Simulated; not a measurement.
# Ni6Ce2, PBE +U: a self-consistent calculation at fixed positions

Program: an electronic-structure code (development build), plane waves with its own PAW datasets. The cell is a known structure type with other elements put in, at an estimated volume. It was generated, and needn't be a real material.

## Input

Lengths are in Å, energies in eV and positions fractional. Keys for the starting density, mixing and convergence are left out.

```yaml
crystal:
  lattice:
    - [5.84323073, 0.0, 0.0]
    - [-2.92161537, 5.06038768, 0.0]
    - [0.0, 0.0, 4.73644046]
  atoms:
    - { symbol: Ni, position: [0.829, 0.658, 0.25] }
    - { symbol: Ni, position: [0.171, 0.829, 0.75] }
    - { symbol: Ni, position: [0.342, 0.171, 0.25] }
    - { symbol: Ni, position: [0.171, 0.342, 0.75] }
    - { symbol: Ni, position: [0.829, 0.171, 0.25] }
    - { symbol: Ni, position: [0.658, 0.829, 0.75] }
    - { symbol: Ce, position: [0.3333, 0.6667, 0.25] }
    - { symbol: Ce, position: [0.6666, 0.3333, 0.75] }
kpoints:
  mp_grid: { grid: [4, 4, 4], shift: [0.0, 0.0, 0.5] }
magnetization:
  spin_polarized: false
scf:
  occupations: { method: fermi_dirac, width: 0.0306 }
hamiltonian:
  pseudopotentials: { kind: paw }
  xc: pbe
  hubbard:
    projectors: all-electron-ortho-atomic
    sites: [{ species: Ce, l: f, u_eff: 6.54 }]
basis:
  ecutwfc: 420
```

## Result

- Free energy: -48184.9568 eV per cell, -6023.1196 eV per atom (its zero depends on the PAW datasets)
- Energy extrapolated to zero smearing: -48184.9451 eV per cell
- Valence electrons: 132
- k-points at the start of the run: 14
- Spin: not polarised

Electrons near each atom are the smooth valence density's integral over a sphere (radii in Å: Ni 1.38, Ce 1.40). The spheres may overlap, only waves up to 11 Å⁻¹ are summed, and the values aren't ionic charges.

| Atom | Electrons |
|---|---|
| Ni 1 | 17.37 |
| Ni 2 | 17.37 |
| Ni 3 | 17.37 |
| Ni 4 | 17.37 |
| Ni 5 | 17.37 |
| Ni 6 | 17.37 |
| Ce 7 | 9.27 |
| Ce 8 | 9.27 |

Eigenvalues of the Hubbard occupation matrices (for one spin):

- Ce 7 4f: 0.04 0.04 0.04 0.04 0.04 0.05 0.05
- Ce 8 4f: 0.04 0.04 0.04 0.04 0.04 0.05 0.05

Long-wave Fourier components of the smooth valence density, as its integral over the cell times exp(-iG·r), in electrons:

| h k l | d, Å | Re | Im |
|---|---|---|---|
| 0 1 0 | 5.060 | 4.90 | 0.00 |
| 1 -1 0 | 5.060 | 4.89 | 0.00 |
| 1 0 0 | 5.060 | 4.89 | 0.00 |
| 0 1 1 | 3.458 | -17.2 | 0.00 |
| 0 1 -1 | 3.458 | 17.2 | 0.00 |
| 1 -1 1 | 3.458 | -17.2 | 0.00 |
| 1 -1 -1 | 3.458 | 17.2 | 0.00 |
| 1 0 1 | 3.458 | 17.2 | 0.00 |
| 1 0 -1 | 3.458 | -17.2 | 0.00 |
| 1 1 0 | 2.922 | -18.2 | 0.00 |
| 1 -2 0 | 2.922 | -18.2 | 0.00 |
| 2 -1 0 | 2.922 | -18.2 | 0.01 |
| 0 2 0 | 2.530 | -40.1 | 0.00 |
| 2 -2 0 | 2.530 | -40.1 | 0.00 |

This state isn't known to be the ground state.
